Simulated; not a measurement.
# Pd4Ba2Sb8, r2SCAN: a self-consistent calculation at fixed positions

Program: an electronic-structure code (development build), plane waves with its own PAW datasets. The cell is a known structure type with other elements put in, at an estimated volume. It was generated, and needn't be a real material.

## Input

Lengths are in Å, energies in eV and positions fractional. Keys for the starting density, mixing and convergence are left out.

```yaml
crystal:
  lattice:
    - [-3.489442, 4.747646, 0.0]
    - [3.489442, 0.0, 11.695903]
    - [3.489442, 4.747646, 0.0]
  atoms:
    - { symbol: Pd, position: [0.28814, 0.57628, 0.96186] }
    - { symbol: Pd, position: [0.96186, 0.92372, 0.28814] }
    - { symbol: Pd, position: [0.71186, 0.42372, 0.03814] }
    - { symbol: Pd, position: [0.03814, 0.07628, 0.71186] }
    - { symbol: Ba, position: [0.125, 0.25, 0.125] }
    - { symbol: Ba, position: [0.875, 0.75, 0.875] }
    - { symbol: Sb, position: [0.11932, 0.59446, 0.39906] }
    - { symbol: Sb, position: [0.47514, 0.59446, 0.50648] }
    - { symbol: Sb, position: [0.50648, 0.90554, 0.47514] }
    - { symbol: Sb, position: [0.39906, 0.90554, 0.11932] }
    - { symbol: Sb, position: [0.88068, 0.40554, 0.60094] }
    - { symbol: Sb, position: [0.52486, 0.40554, 0.49352] }
    - { symbol: Sb, position: [0.49352, 0.09446, 0.52486] }
    - { symbol: Sb, position: [0.60094, 0.09446, 0.88068] }
kpoints:
  mp_grid: { grid: [4, 2, 4], shift: [0.0, 0.5, 0.0] }
magnetization:
  spin_polarized: false
scf:
  occupations: { method: fermi_dirac, width: 0.0401 }
  lower_state_search: "off"
hamiltonian:
  pseudopotentials: { kind: paw }
  xc: r2scan
basis:
  ecutwfc: 500
```

## Result

- Free energy: -91858.4420 eV per cell, -6561.3173 eV per atom (its zero depends on the PAW datasets)
- Energy extrapolated to zero smearing: -91858.4196 eV per cell
- Valence electrons: 212
- k-points at the start of the run: 10
- Spin: not polarised

Electrons near each atom are the smooth valence density's integral over a sphere (radii in Å: Pd 1.40, Ba 1.40, Sb 1.40). The spheres may overlap, only waves up to 11 Å⁻¹ are summed, and the values aren't ionic charges.

| Atom | Electrons |
|---|---|
| Pd 1 | 17.35 |
| Pd 2 | 17.35 |
| Pd 3 | 17.35 |
| Pd 4 | 17.35 |
| Ba 5 | 7.30 |
| Ba 6 | 7.30 |
| Sb 7 | 13.64 |
| Sb 8 | 13.64 |
| Sb 9 | 13.64 |
| Sb 10 | 13.64 |
| Sb 11 | 13.64 |
| Sb 12 | 13.64 |
| Sb 13 | 13.64 |
| Sb 14 | 13.64 |

Long-wave Fourier components of the smooth valence density, as its integral over the cell times exp(-iG·r), in electrons:

| h k l | d, Å | Re | Im |
|---|---|---|---|
| 0 2 0 | 5.848 | 60.6 | 0.00 |
| 0 0 1 | 5.468 | -18.7 | 0.00 |
| 0 1 1 | 5.468 | 18.7 | 0.00 |
| 1 0 0 | 5.468 | -18.7 | 0.00 |
| 1 -1 0 | 5.468 | -18.7 | 0.00 |
| 0 1 -1 | 4.561 | -21.9 | 0.00 |
| 0 2 1 | 4.561 | 21.9 | 0.00 |
| 1 1 0 | 4.561 | 21.9 | 0.00 |
| 1 -2 0 | 4.561 | 21.9 | 0.00 |
| 1 1 1 | 4.399 | 10.1 | 0.00 |
| 1 -1 1 | 4.399 | -10.1 | 0.00 |
| 0 2 -1 | 3.596 | -42.4 | 0.00 |
| 0 3 1 | 3.596 | 42.4 | 0.00 |
| 1 2 0 | 3.596 | -42.4 | 0.00 |

This state isn't known to be the ground state.
